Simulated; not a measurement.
# GaTa4Se8, a composed functional: a self-consistent calculation at fixed positions

Program: an electronic-structure code (development build), plane waves with its own PAW datasets. The cell matches entry 4100182 of the Crystallography Open Database, at 1.003 times its volume per atom.

## Input

Lengths are in Å, energies in eV and positions fractional. Keys for the starting density, mixing and convergence are left out.

```yaml
crystal:
  lattice:
    - [0.0, 5.183828, 5.183828]
    - [5.183828, 0.0, 5.183828]
    - [5.183828, 5.183828, 0.0]
  atoms:
    - { symbol: Ga, position: [0.0, 0.0, 0.0] }
    - { symbol: Ta, position: [0.60247, 0.60247, 0.60247] }
    - { symbol: Ta, position: [0.19259, 0.60247, 0.60247] }
    - { symbol: Ta, position: [0.60247, 0.60247, 0.19259] }
    - { symbol: Ta, position: [0.60247, 0.19259, 0.60247] }
    - { symbol: Se, position: [0.3643, 0.3643, 0.3643] }
    - { symbol: Se, position: [0.9071, 0.3643, 0.3643] }
    - { symbol: Se, position: [0.3643, 0.3643, 0.9071] }
    - { symbol: Se, position: [0.3643, 0.9071, 0.3643] }
    - { symbol: Se, position: [0.8646, 0.8646, 0.8646] }
    - { symbol: Se, position: [0.4062, 0.8646, 0.8646] }
    - { symbol: Se, position: [0.8646, 0.8646, 0.4062] }
    - { symbol: Se, position: [0.8646, 0.4062, 0.8646] }
kpoints:
  mp_grid: { grid: [3, 3, 3], shift: [0.0, 0.0, 0.0] }
magnetization:
  spin_polarized: false
scf:
  occupations: { method: fermi_dirac }
  lower_state_search: "off"
hamiltonian:
  pseudopotentials: { kind: paw }
  xc: { exchange: rpw86, correlation: pbe }
basis:
  ecutwfc: 420
```

## Result

- Free energy: -87861.4572 eV per cell, -6758.5736 eV per atom (its zero depends on the PAW datasets)
- Energy extrapolated to zero smearing: -87861.3634 eV per cell
- Valence electrons: 193
- k-points at the start of the run: 4
- Spin: not polarised

Electrons near each atom are the smooth valence density's integral over a sphere (radii in Å: Ga 1.40, Ta 1.40, Se 1.40). The spheres may overlap, only waves up to 11 Å⁻¹ are summed, and the values aren't ionic charges.

| Atom | Electrons |
|---|---|
| Ga 1 | 12.18 |
| Ta 2 | 11.31 |
| Ta 3 | 11.31 |
| Ta 4 | 11.31 |
| Ta 5 | 11.31 |
| Se 6 | 15.30 |
| Se 7 | 15.30 |
| Se 8 | 15.30 |
| Se 9 | 15.30 |
| Se 10 | 15.18 |
| Se 11 | 15.18 |
| Se 12 | 15.18 |
| Se 13 | 15.18 |

Long-wave Fourier components of the smooth valence density, as its integral over the cell times exp(-iG·r), in electrons:

| h k l | d, Å | Re | Im |
|---|---|---|---|
| 0 0 1 | 5.986 | -10.3 | 9.05 |
| 0 1 0 | 5.986 | -10.3 | 9.05 |
| 1 0 0 | 5.986 | -10.3 | 9.05 |
| 1 1 1 | 5.986 | -10.3 | -9.05 |
| 0 1 1 | 5.184 | 7.91 | 0.00 |
| 1 0 1 | 5.184 | 7.91 | 0.00 |
| 1 1 0 | 5.184 | 7.91 | 0.00 |
| 0 1 -1 | 3.666 | 14.1 | 0.00 |
| 1 0 -1 | 3.666 | 14.1 | 0.00 |
| 1 1 2 | 3.666 | 14.1 | 0.00 |
| 1 -1 0 | 3.666 | 14.1 | 0.00 |
| 1 2 1 | 3.666 | 14.1 | 0.00 |
| 2 1 1 | 3.666 | 14.1 | 0.00 |
| 0 1 2 | 3.126 | 15.3 | 9.32 |

This state isn't known to be the ground state.
